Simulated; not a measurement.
# Ge2Ru2Yb, PBE: a self-consistent calculation at fixed positions

Program: an electronic-structure code (development build), plane waves with its own PAW datasets. The cell matches entry 1538038 of the Crystallography Open Database, at 1.005 times its volume per atom.

## Input

Lengths are in Å, energies in eV and positions fractional. Keys for the starting density, mixing and convergence are left out.

```yaml
crystal:
  lattice:
    - [0.0, 4.209938, 0.0]
    - [4.209938, 0.0, 0.0]
    - [2.104969, 2.104969, -4.889558]
  atoms:
    - { symbol: Ge, position: [0.375, 0.375, 0.25] }
    - { symbol: Ge, position: [0.625, 0.625, 0.75] }
    - { symbol: Ru, position: [0.75, 0.25, 0.5] }
    - { symbol: Ru, position: [0.25, 0.75, 0.5] }
    - { symbol: Yb, position: [0.0, 0.0, 0.0] }
kpoints:
  mp_grid: { grid: [5, 5, 4], shift: [0.5, 0.5, 0.0] }
magnetization:
  spin_polarized: false
scf:
  occupations: { method: fermi_dirac }
  lower_state_search: "off"
hamiltonian:
  pseudopotentials: { kind: paw }
  xc: pbe
basis:
  ecutwfc: 420
```

## Result

- Free energy: -34144.9994 eV per cell, -6828.9999 eV per atom (its zero depends on the PAW datasets)
- Energy extrapolated to zero smearing: -34144.8923 eV per cell
- Valence electrons: 84
- k-points at the start of the run: 33
- Spin: not polarised

Electrons near each atom are the smooth valence density's integral over a sphere (radii in Å: Ge 1.40, Ru 1.40, Yb 1.40). The spheres may overlap, only waves up to 11 Å⁻¹ are summed, and the values aren't ionic charges.

| Atom | Electrons |
|---|---|
| Ge 1 | 13.55 |
| Ge 2 | 13.55 |
| Ru 3 | 15.42 |
| Ru 4 | 15.42 |
| Yb 5 | 22.01 |

Long-wave Fourier components of the smooth valence density, as its integral over the cell times exp(-iG·r), in electrons:

| h k l | d, Å | Re | Im |
|---|---|---|---|
| 0 0 1 | 4.890 | -6.02 | 0.00 |
| 0 1 0 | 3.867 | 3.14 | 0.00 |
| 0 1 1 | 3.867 | 3.14 | 0.00 |
| 1 0 0 | 3.867 | 3.14 | 0.00 |
| 1 0 1 | 3.867 | 3.14 | 0.00 |
| 1 1 1 | 2.977 | 16.4 | 0.00 |
| 1 -1 0 | 2.977 | 16.4 | 0.00 |
| 0 1 2 | 2.577 | 27.3 | 0.00 |
| 0 1 -1 | 2.577 | 27.3 | 0.00 |
| 1 0 2 | 2.577 | 27.3 | 0.00 |
| 1 0 -1 | 2.577 | 27.3 | 0.00 |
| 1 1 0 | 2.543 | 31.0 | 0.00 |
| 1 1 2 | 2.543 | 31.0 | 0.00 |
| 1 -1 1 | 2.543 | 31.0 | 0.00 |

This state isn't known to be the ground state.
